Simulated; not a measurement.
# Mg4O4H4F3, r2SCAN: a self-consistent calculation at fixed positions

Program: an electronic-structure code (development build), plane waves with its own PAW datasets. The cell is a crystal's, with a point defect. It was generated, and needn't be a real material.

## Input

Lengths are in Å, energies in eV and positions fractional. Keys for the starting density, mixing and convergence are left out.

```yaml
crystal:
  lattice:
    - [10.400592, -0.062235, 0.09146]
    - [-0.018875, 3.058454, 0.00579]
    - [0.042218, 0.008812, 4.674875]
  atoms:
    - { symbol: Mg, position: [0.130664, 0.733895, 0.517016] }
    - { symbol: Mg, position: [0.373662, 0.231503, 0.023771] }
    - { symbol: Mg, position: [0.638465, 0.768569, 0.991512] }
    - { symbol: Mg, position: [0.874669, 0.251155, 0.477812] }
    - { symbol: O, position: [0.452692, 0.752364, 0.775395] }
    - { symbol: O, position: [0.042746, 0.263379, 0.27132] }
    - { symbol: O, position: [0.957895, 0.754403, 0.718496] }
    - { symbol: O, position: [0.547187, 0.287393, 0.212475] }
    - { symbol: H, position: [0.920065, 0.785813, 0.921944] }
    - { symbol: H, position: [0.571419, 0.250468, 0.412362] }
    - { symbol: H, position: [0.43309, 0.785424, 0.579553] }
    - { symbol: H, position: [0.070032, 0.232226, 0.087939] }
    - { symbol: F, position: [0.20202, 0.257382, 0.743618] }
    - { symbol: F, position: [0.282834, 0.740397, 0.234629] }
    - { symbol: F, position: [0.798438, 0.775261, 0.267198] }
kpoints:
  mp_grid: { grid: [2, 6, 4], shift: [0.5, 0.5, 0.5] }
magnetization:
  spin_polarized: false
scf:
  occupations: { method: gaussian, width: 0.2743 }
  lower_state_search: "off"
hamiltonian:
  pseudopotentials: { kind: paw }
  xc: r2scan
basis:
  ecutwfc: 500
```

## Result

- Free energy: -12488.2356 eV per cell, -832.5490 eV per atom (its zero depends on the PAW datasets)
- Energy extrapolated to zero smearing: -12488.2187 eV per cell
- Valence electrons: 89
- k-points at the start of the run: 24
- Spin: not polarised

Electrons near each atom are the smooth valence density's integral over a sphere (radii in Å: Mg 1.40, O 0.95, H 0.66, F 0.96). The spheres may overlap, only waves up to 11 Å⁻¹ are summed, and the values aren't ionic charges.

| Atom | Electrons |
|---|---|
| Mg 1 | 9.69 |
| Mg 2 | 9.55 |
| Mg 3 | 9.24 |
| Mg 4 | 9.67 |
| O 5 | 5.94 |
| O 6 | 6.01 |
| O 7 | 5.89 |
| O 8 | 5.93 |
| H 9 | 0.91 |
| H 10 | 1.02 |
| H 11 | 1.11 |
| H 12 | 1.23 |
| F 13 | 6.78 |
| F 14 | 6.79 |
| F 15 | 6.79 |

Long-wave Fourier components of the smooth valence density, as its integral over the cell times exp(-iG·r), in electrons:

| h k l | d, Å | Re | Im |
|---|---|---|---|
| 1 0 0 | 10.399 | 3.21 | -6.44 |
| 2 0 0 | 5.199 | 1.87 | 2.72 |
| 0 0 1 | 4.674 | 0.02 | -7.31 |
| 1 0 1 | 4.292 | -17.7 | 1.13 |
| 1 0 -1 | 4.235 | -30.1 | -1.68 |
| 2 0 1 | 3.507 | 0.54 | 4.89 |
| 3 0 0 | 3.466 | -4.53 | 3.97 |
| 2 0 -1 | 3.446 | -1.49 | -5.36 |
| 0 1 0 | 3.058 | 0.16 | 5.58 |
| 1 -1 0 | 2.944 | 4.42 | 2.81 |
| 1 1 0 | 2.924 | -5.66 | 0.64 |
| 3 0 1 | 2.808 | 18.8 | -4.49 |
| 3 0 -1 | 2.761 | 21.5 | 2.46 |
| 2 -1 0 | 2.650 | -9.56 | 8.13 |

This state isn't known to be the ground state.
